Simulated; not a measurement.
# Li3Mg3Na3, a composed functional: a self-consistent calculation at fixed positions

Program: an electronic-structure code (development build), plane waves with its own PAW datasets. The cell is a known structure type with other elements put in, at an estimated volume. It was generated, and needn't be a real material.

## Input

Lengths are in Å, energies in eV and positions fractional. Keys for the starting density, mixing and convergence are left out.

```yaml
crystal:
  lattice:
    - [3.484307, 6.034994, 0.0]
    - [-3.484307, 6.034994, 0.0]
    - [0.0, 0.0, 4.129579]
  atoms:
    - { symbol: Li, position: [0.4195, 0.5805, 0.0] }
    - { symbol: Li, position: [0.5805, 0.0, 0.0] }
    - { symbol: Li, position: [0.0, 0.4195, 0.0] }
    - { symbol: Mg, position: [0.0, 0.0, 0.0] }
    - { symbol: Na, position: [0.241, 0.0, 0.5] }
    - { symbol: Na, position: [0.0, 0.759, 0.5] }
    - { symbol: Na, position: [0.759, 0.241, 0.5] }
    - { symbol: Mg, position: [0.6667, 0.6666, 0.5] }
    - { symbol: Mg, position: [0.3333, 0.3334, 0.5] }
kpoints:
  mp_grid: { grid: [2, 2, 3], shift: [0, 0, 0] }
magnetization:
  spin_polarized: false
scf:
  occupations: { method: gaussian, width: 0.1488 }
hamiltonian:
  pseudopotentials: { kind: paw }
  xc:
    exchange: pbe
    correlation: pbe
    exx: [{ coeff: 0.376, omega: 1.037 }, { coeff: 0.084 }]
basis:
  ecutwfc: 420
```

## Result

The hybrid ran on the mesh above. Its free energy and density were then corrected to a 3×3×4 mesh, by adding the change that a PBE run showed between the two meshes.

- Free energy: -10841.0257 eV per cell, -1204.5584 eV per atom (its zero depends on the PAW datasets)
- Valence electrons: 66
- k-points at the start of the run: 6
- Spin: not polarised

Electrons near each atom are the smooth valence density's integral over a sphere (radii in Å: Li 1.40, Mg 1.40, Na 1.40). The spheres may overlap, only waves up to 11 Å⁻¹ are summed, and the values aren't ionic charges.

| Atom | Electrons |
|---|---|
| Li 1 | 2.63 |
| Li 2 | 2.63 |
| Li 3 | 2.63 |
| Mg 4 | 9.04 |
| Na 5 | 8.57 |
| Na 6 | 8.57 |
| Na 7 | 8.57 |
| Mg 8 | 8.90 |
| Mg 9 | 8.90 |

Long-wave Fourier components of the smooth valence density, as its integral over the cell times exp(-iG·r), in electrons:

| h k l | d, Å | Re | Im |
|---|---|---|---|
| 0 1 0 | 6.035 | 7.12 | 0.00 |
| 1 0 0 | 6.035 | 7.13 | 0.00 |
| 1 1 0 | 6.035 | 7.13 | 0.00 |
| 0 0 1 | 4.130 | -23.7 | 0.00 |
| 1 -1 0 | 3.484 | 13.9 | -9.55 |
| 1 2 0 | 3.484 | 13.9 | -9.55 |
| 2 1 0 | 3.484 | 13.9 | 9.55 |
| 0 1 1 | 3.408 | 5.67 | 0.00 |
| 0 1 -1 | 3.408 | 5.67 | 0.00 |
| 1 0 1 | 3.408 | 5.66 | 0.00 |
| 1 0 -1 | 3.408 | 5.66 | 0.00 |
| 1 1 1 | 3.408 | 5.66 | 0.00 |
| 1 1 -1 | 3.408 | 5.66 | 0.00 |
| 0 2 0 | 3.018 | -2.76 | 0.00 |

This state isn't known to be the ground state.
